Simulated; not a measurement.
# SPb4Co, HSE06: a self-consistent calculation at fixed positions

Program: an electronic-structure code (development build), plane waves with its own PAW datasets. The cell is a known structure type with other elements put in, at an estimated volume. It was generated, and needn't be a real material.

## Input

Lengths are in Å, energies in eV and positions fractional. Keys for the starting density, mixing and convergence are left out.

```yaml
crystal:
  lattice:
    - [0.0, 4.798273, 4.798273]
    - [4.798273, 0.0, 4.798273]
    - [4.798273, 4.798273, 0.0]
  atoms:
    - { symbol: S, position: [0.0, 0.0, 0.0] }
    - { symbol: Pb, position: [0.88, 0.88, 0.88] }
    - { symbol: Pb, position: [0.88, 0.88, 0.36] }
    - { symbol: Pb, position: [0.36, 0.88, 0.88] }
    - { symbol: Pb, position: [0.88, 0.36, 0.88] }
    - { symbol: Co, position: [0.75, 0.75, 0.75], spin: 3.0 }
kpoints:
  mp_grid: { grid: [3, 3, 3], shift: [0, 0, 0] }
magnetization:
  spin_polarized: true
scf:
  occupations: { method: fermi_dirac }
hamiltonian:
  pseudopotentials: { kind: paw }
  xc: hse06
basis:
  ecutwfc: 420
```

## Result

- Free energy: -53644.9146 eV per cell, -8940.8191 eV per atom (its zero depends on the PAW datasets)
- Energy extrapolated to zero smearing: -53644.8665 eV per cell
- Valence electrons: 79
- k-points at the start of the run: 4
- Spin: collinear
- Total spin moment of the cell: about 1.1 μB

Electrons near each atom are the smooth valence density's integral over a sphere (radii in Å: S 1.32, Pb 1.40, Co 1.39). The spheres may overlap, only waves up to 11 Å⁻¹ are summed, and the values aren't ionic charges. The spin moments are the program's own, from other spheres that don't overlap.

| Atom | Electrons | Spin moment, μB |
|---|---|---|
| S 1 | 7.69 | 0.05 |
| Pb 2 | 12.77 | 0.01 |
| Pb 3 | 12.77 | 0.01 |
| Pb 4 | 12.77 | 0.01 |
| Pb 5 | 12.77 | 0.01 |
| Co 6 | 18.23 | 1.01 |

Long-wave Fourier components of the smooth valence density, as its integral over the cell times exp(-iG·r), in electrons:

| h k l | d, Å | Re | Im |
|---|---|---|---|
| 0 0 1 | 5.541 | 22.1 | 30.1 |
| 0 1 0 | 5.541 | 22.1 | 30.1 |
| 1 0 0 | 5.541 | 22.1 | 30.1 |
| 1 1 1 | 5.541 | 22.1 | -30.1 |
| 0 1 1 | 4.798 | -8.18 | 0.00 |
| 1 0 1 | 4.798 | -8.18 | 0.00 |
| 1 1 0 | 4.798 | -8.18 | 0.00 |
| 0 1 -1 | 3.393 | 16.8 | 0.00 |
| 1 0 -1 | 3.393 | 16.8 | 0.00 |
| 1 1 2 | 3.393 | 16.8 | 0.00 |
| 1 2 1 | 3.393 | 16.8 | 0.00 |
| 1 -1 0 | 3.393 | 16.8 | 0.00 |
| 2 1 1 | 3.393 | 16.8 | 0.00 |
| 0 1 2 | 2.893 | -7.14 | -2.08 |

This state isn't known to be the ground state. A hybrid can settle in a wrong state on a partly filled d or f shell, so these values are doubtful.
